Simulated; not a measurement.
# Pb2O6Rb4, PBE with spin-orbit coupling: a self-consistent calculation at fixed positions

Program: an electronic-structure code (development build), plane waves with its own PAW datasets. The cell matches entry 1527545 of the Crystallography Open Database, at 1.007 times its volume per atom.

## Input

Lengths are in Å, energies in eV and positions fractional. Keys for the starting density, mixing and convergence are left out.

```yaml
crystal:
  lattice:
    - [5.431812, 3.755859, 0.0]
    - [5.431812, -3.755859, 0.0]
    - [0.0, 0.0, -6.025212]
  atoms:
    - { symbol: Pb, position: [0.0924, 0.9076, 0.75] }
    - { symbol: Pb, position: [0.9076, 0.0924, 0.25] }
    - { symbol: O, position: [0.123, 0.123, 0.0] }
    - { symbol: O, position: [0.877, 0.877, 0.5] }
    - { symbol: O, position: [0.877, 0.877, 0.0] }
    - { symbol: O, position: [0.123, 0.123, 0.5] }
    - { symbol: O, position: [0.39, 0.61, 0.81] }
    - { symbol: O, position: [0.61, 0.39, 0.31] }
    - { symbol: Rb, position: [0.4818, 0.1938, 0.75] }
    - { symbol: Rb, position: [0.5182, 0.8062, 0.25] }
    - { symbol: Rb, position: [0.8062, 0.5182, 0.75] }
    - { symbol: Rb, position: [0.1938, 0.4818, 0.25] }
kpoints:
  mp_grid: { grid: [3, 3, 3], shift: [0.0, 0.0, 0.5] }
magnetization:
  noncollinear: true
  spin_orbit: true
scf:
  occupations: { method: fermi_dirac }
hamiltonian:
  pseudopotentials: { kind: paw_fr }
  xc: pbe
basis:
  ecutwfc: 420
```

## Result

- Free energy: -40364.2661 eV per cell, -3363.6888 eV per atom (its zero depends on the PAW datasets)
- Energy extrapolated to zero smearing: -40364.2650 eV per cell
- Valence electrons: 100
- k-points at the start of the run: 8
- Spin: spinor wavefunctions, with every site's spin moment under 0.01 μB

Electrons near each atom are the smooth valence density's integral over a sphere (radii in Å: Pb 1.40, O 0.95, Rb 1.40). The spheres may overlap, only waves up to 11 Å⁻¹ are summed, and the values aren't ionic charges.

| Atom | Electrons |
|---|---|
| Pb 1 | 12.26 |
| Pb 2 | 12.26 |
| O 3 | 5.63 |
| O 4 | 5.63 |
| O 5 | 5.63 |
| O 6 | 5.63 |
| O 7 | 5.49 |
| O 8 | 5.49 |
| Rb 9 | 7.49 |
| Rb 10 | 7.49 |
| Rb 11 | 7.49 |
| Rb 12 | 7.49 |

Long-wave Fourier components of the smooth valence density, as the integral over the cell of the density times exp(-iG·r), in electrons:

| h k l | d, Å | Re | Im |
|---|---|---|---|
| 0 1 0 | 6.178 | 17.5 | 0.00 |
| 1 0 0 | 6.178 | 17.5 | 0.00 |
| 1 1 0 | 5.432 | 21.9 | 0.00 |
| 0 1 1 | 4.314 | -7.50 | 2.60 |
| 0 1 -1 | 4.314 | 7.50 | 2.60 |
| 1 0 1 | 4.314 | 7.50 | -2.60 |
| 1 0 -1 | 4.314 | -7.50 | -2.60 |
| 1 -1 0 | 3.756 | 24.6 | 0.00 |
| 1 2 0 | 3.262 | 4.29 | 0.00 |
| 2 1 0 | 3.262 | 4.29 | 0.00 |
| 1 -1 1 | 3.187 | 23.1 | 3.50 |
| 1 -1 -1 | 3.187 | -23.1 | 3.50 |
| 0 2 0 | 3.089 | 10.1 | 0.00 |
| 2 0 0 | 3.089 | 10.1 | 0.00 |

This state isn't known to be the ground state.
